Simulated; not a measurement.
# Cl4Zn8N4, r2SCAN: a self-consistent calculation at fixed positions

Program: an electronic-structure code (development build), plane waves with its own PAW datasets. The cell is a known structure type with other elements put in, then strained and with its atoms displaced. It was generated, and needn't be a real material.

## Input

Lengths are in Å, energies in eV and positions fractional. Keys for the starting density, mixing and convergence are left out.

```yaml
crystal:
  lattice:
    - [6.119891, 9.0e-06, -0.000693]
    - [1.1e-05, 7.526369, -0.002649]
    - [-0.000679, -0.00211, 6.014079]
  atoms:
    - { symbol: Cl, position: [0.423213, 0.371468, 0.393904] }
    - { symbol: Cl, position: [0.581836, 0.620723, 0.870845] }
    - { symbol: Cl, position: [0.079824, 0.87769, 0.887428] }
    - { symbol: Cl, position: [0.902016, 0.114494, 0.358466] }
    - { symbol: Zn, position: [0.63806, 0.687761, 0.347495] }
    - { symbol: Zn, position: [0.372628, 0.309577, 0.864767] }
    - { symbol: Zn, position: [0.864452, 0.173589, 0.857819] }
    - { symbol: Zn, position: [0.131522, 0.825573, 0.332669] }
    - { symbol: Zn, position: [0.499525, 0.963395, 0.661693] }
    - { symbol: Zn, position: [0.522083, 0.036594, 0.188749] }
    - { symbol: Zn, position: [0.016824, 0.468025, 0.15643] }
    - { symbol: Zn, position: [0.995776, 0.524806, 0.667767] }
    - { symbol: "N", position: [0.41535, 0.867307, 0.36996] }
    - { symbol: "N", position: [0.548141, 0.139003, 0.880173] }
    - { symbol: "N", position: [0.077701, 0.376695, 0.883909] }
    - { symbol: "N", position: [0.94004, 0.627838, 0.382203] }
kpoints:
  mp_grid: { grid: [3, 3, 3], shift: [0.0, 0.5, 0.0] }
magnetization:
  spin_polarized: false
scf:
  occupations: { method: fermi_dirac, width: 0.1062 }
  lower_state_search: "off"
hamiltonian:
  pseudopotentials: { kind: paw }
  xc: r2scan
basis:
  ecutwfc: 500
```

## Result

- Free energy: -32487.6590 eV per cell, -2030.4787 eV per atom (its zero depends on the PAW datasets)
- Energy extrapolated to zero smearing: -32487.6590 eV per cell
- Valence electrons: 144
- k-points at the start of the run: 14
- Spin: not polarised

Electrons near each atom are the smooth valence density's integral over a sphere (radii in Å: Cl 1.28, Zn 1.40, N 1.02). The spheres may overlap, only waves up to 11 Å⁻¹ are summed, and the values aren't ionic charges.

| Atom | Electrons |
|---|---|
| Cl 1 | 6.19 |
| Cl 2 | 6.19 |
| Cl 3 | 6.20 |
| Cl 4 | 6.22 |
| Zn 5 | 11.52 |
| Zn 6 | 12.17 |
| Zn 7 | 11.35 |
| Zn 8 | 11.84 |
| Zn 9 | 11.46 |
| Zn 10 | 11.65 |
| Zn 11 | 11.78 |
| Zn 12 | 11.77 |
| N 13 | 5.11 |
| N 14 | 5.11 |
| N 15 | 5.10 |
| N 16 | 5.00 |

Long-wave Fourier components of the smooth valence density, as its integral over the cell times exp(-iG·r), in electrons:

| h k l | d, Å | Re | Im |
|---|---|---|---|
| 0 1 0 | 7.526 | 1.52 | -0.54 |
| 1 0 0 | 6.120 | -0.49 | 0.52 |
| 0 0 1 | 6.014 | 1.79 | -2.44 |
| 1 1 0 | 4.748 | -25.8 | 3.39 |
| 1 -1 0 | 4.748 | -25.5 | 0.35 |
| 0 1 -1 | 4.700 | -22.0 | -21.6 |
| 0 1 1 | 4.697 | 20.0 | -26.9 |
| 1 0 -1 | 4.290 | 2.54 | -0.66 |
| 1 0 1 | 4.289 | 2.76 | -1.88 |
| 0 2 0 | 3.763 | 9.51 | 0.61 |
| 1 1 -1 | 3.728 | 6.64 | 8.25 |
| 1 -1 1 | 3.727 | -4.88 | 6.75 |
| 1 -1 -1 | 3.726 | 7.54 | 4.80 |
| 1 1 1 | 3.726 | -3.23 | 6.00 |

This state isn't known to be the ground state.
